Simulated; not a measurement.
# ErIr2Si2, r2SCAN: a self-consistent calculation at fixed positions

Program: an electronic-structure code (development build), plane waves with its own PAW datasets. The cell is a known structure type with other elements put in, then strained and with its atoms displaced. It was generated, and needn't be a real material.

## Input

Lengths are in Å, energies in eV and positions fractional. Keys for the starting density, mixing and convergence are left out.

```yaml
crystal:
  lattice:
    - [0.024912, 4.045059, -0.135813]
    - [3.962269, 0.024912, 0.102325]
    - [1.869768, 2.199331, -4.932269]
  atoms:
    - { symbol: Er, position: [0.991182, 0.989622, 0.020968] }
    - { symbol: Ir, position: [0.740067, 0.247688, 0.505552] }
    - { symbol: Ir, position: [0.252365, 0.761903, 0.499401] }
    - { symbol: Si, position: [0.35783, 0.386417, 0.260111] }
    - { symbol: Si, position: [0.627649, 0.626588, 0.742694] }
kpoints:
  mp_grid: { grid: [5, 5, 4], shift: [0.0, 0.5, 0.0] }
magnetization:
  spin_polarized: false
scf:
  occupations: { method: fermi_dirac }
  lower_state_search: standard
hamiltonian:
  pseudopotentials: { kind: paw }
  xc: r2scan
basis:
  ecutwfc: 500
```

## Result

- Free energy: -37277.3576 eV per cell, -7455.4715 eV per atom (its zero depends on the PAW datasets)
- Energy extrapolated to zero smearing: -37277.1804 eV per cell
- Valence electrons: 64
- k-points at the start of the run: 51
- Spin: not polarised

Electrons near each atom are the smooth valence density's integral over a sphere (radii in Å: Er 1.40, Ir 1.40, Si 1.40). The spheres may overlap, only waves up to 11 Å⁻¹ are summed, and the values aren't ionic charges.

| Atom | Electrons |
|---|---|
| Er 1 | 20.05 |
| Ir 2 | 16.54 |
| Ir 3 | 16.53 |
| Si 4 | 4.36 |
| Si 5 | 4.34 |

Long-wave Fourier components of the smooth valence density, as its integral over the cell times exp(-iG·r), in electrons:

| h k l | d, Å | Re | Im |
|---|---|---|---|
| 0 0 1 | 4.902 | -9.64 | -1.99 |
| 1 0 1 | 3.826 | 14.4 | -1.37 |
| 0 1 0 | 3.738 | 14.9 | 1.15 |
| 1 0 0 | 3.648 | 13.1 | 0.77 |
| 0 1 1 | 3.606 | 13.4 | -0.94 |
| 1 1 1 | 2.848 | -3.08 | 0.26 |
| 1 -1 0 | 2.806 | -3.04 | -0.98 |
| 1 0 2 | 2.628 | 14.0 | -2.71 |
| 0 1 -1 | 2.587 | 12.7 | 2.55 |
| 1 -1 1 | 2.528 | 29.2 | -1.18 |
| 1 1 2 | 2.474 | 28.3 | -2.39 |
| 1 0 -1 | 2.461 | 14.0 | 2.41 |
| 0 1 2 | 2.459 | 13.2 | -2.52 |
| 1 1 0 | 2.452 | 28.1 | 1.40 |

This state isn't known to be the ground state.
